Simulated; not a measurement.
# CsCaAs3, a composed functional: a self-consistent calculation at fixed positions

Program: an electronic-structure code (development build), plane waves with its own PAW datasets. The cell is a known structure type with other elements put in, at an estimated volume. It was generated, and needn't be a real material.

## Input

Lengths are in Å, energies in eV and positions fractional. Keys for the starting density, mixing and convergence are left out.

```yaml
crystal:
  lattice:
    - [5.16862, 0.0, 0.0]
    - [0.0, 5.16862, 0.0]
    - [0.0, 0.0, 5.16862]
  atoms:
    - { symbol: Cs, position: [0.0, 0.0, 0.0] }
    - { symbol: Ca, position: [0.5, 0.5, 0.5] }
    - { symbol: As, position: [0.0, 0.5, 0.5] }
    - { symbol: As, position: [0.5, 0.0, 0.5] }
    - { symbol: As, position: [0.5, 0.5, 0.0] }
kpoints:
  mp_grid: { grid: [4, 4, 4], shift: [0.0, 0.0, 0.0] }
magnetization:
  spin_polarized: false
scf:
  occupations: { method: gaussian, width: 0.0197 }
  lower_state_search: "off"
hamiltonian:
  pseudopotentials: { kind: paw }
  xc: { exchange: r2scan, correlation: pbe }
basis:
  ecutwfc: 500
```

## Result

- Free energy: -22097.5956 eV per cell, -4419.5191 eV per atom (its zero depends on the PAW datasets)
- Energy extrapolated to zero smearing: -22097.5946 eV per cell
- Valence electrons: 64
- k-points at the start of the run: 10
- Spin: not polarised

Electrons near each atom are the smooth valence density's integral over a sphere (radii in Å: Cs 1.40, Ca 1.40, As 1.40). The spheres may overlap, only waves up to 11 Å⁻¹ are summed, and the values aren't ionic charges.

| Atom | Electrons |
|---|---|
| Cs 1 | 6.72 |
| Ca 2 | 9.10 |
| As 3 | 13.83 |
| As 4 | 13.83 |
| As 5 | 13.83 |

Long-wave Fourier components of the smooth valence density, as its integral over the cell times exp(-iG·r), in electrons:

| h k l | d, Å | Re | Im |
|---|---|---|---|
| 0 0 1 | 5.169 | -14.9 | 0.00 |
| 0 1 0 | 5.169 | -14.9 | 0.00 |
| 1 0 0 | 5.169 | -14.9 | 0.00 |
| 0 1 1 | 3.655 | -0.45 | 0.00 |
| 0 1 -1 | 3.655 | -0.45 | 0.00 |
| 1 0 1 | 3.655 | -0.45 | 0.00 |
| 1 0 -1 | 3.655 | -0.45 | 0.00 |
| 1 1 0 | 3.655 | -0.45 | 0.00 |
| 1 -1 0 | 3.655 | -0.45 | 0.00 |
| 1 1 1 | 2.984 | 27.2 | 0.00 |
| 1 1 -1 | 2.984 | 27.2 | 0.00 |
| 1 -1 1 | 2.984 | 27.2 | 0.00 |
| 1 -1 -1 | 2.984 | 27.2 | 0.00 |
| 0 0 2 | 2.584 | 33.9 | 0.00 |

This state isn't known to be the ground state.
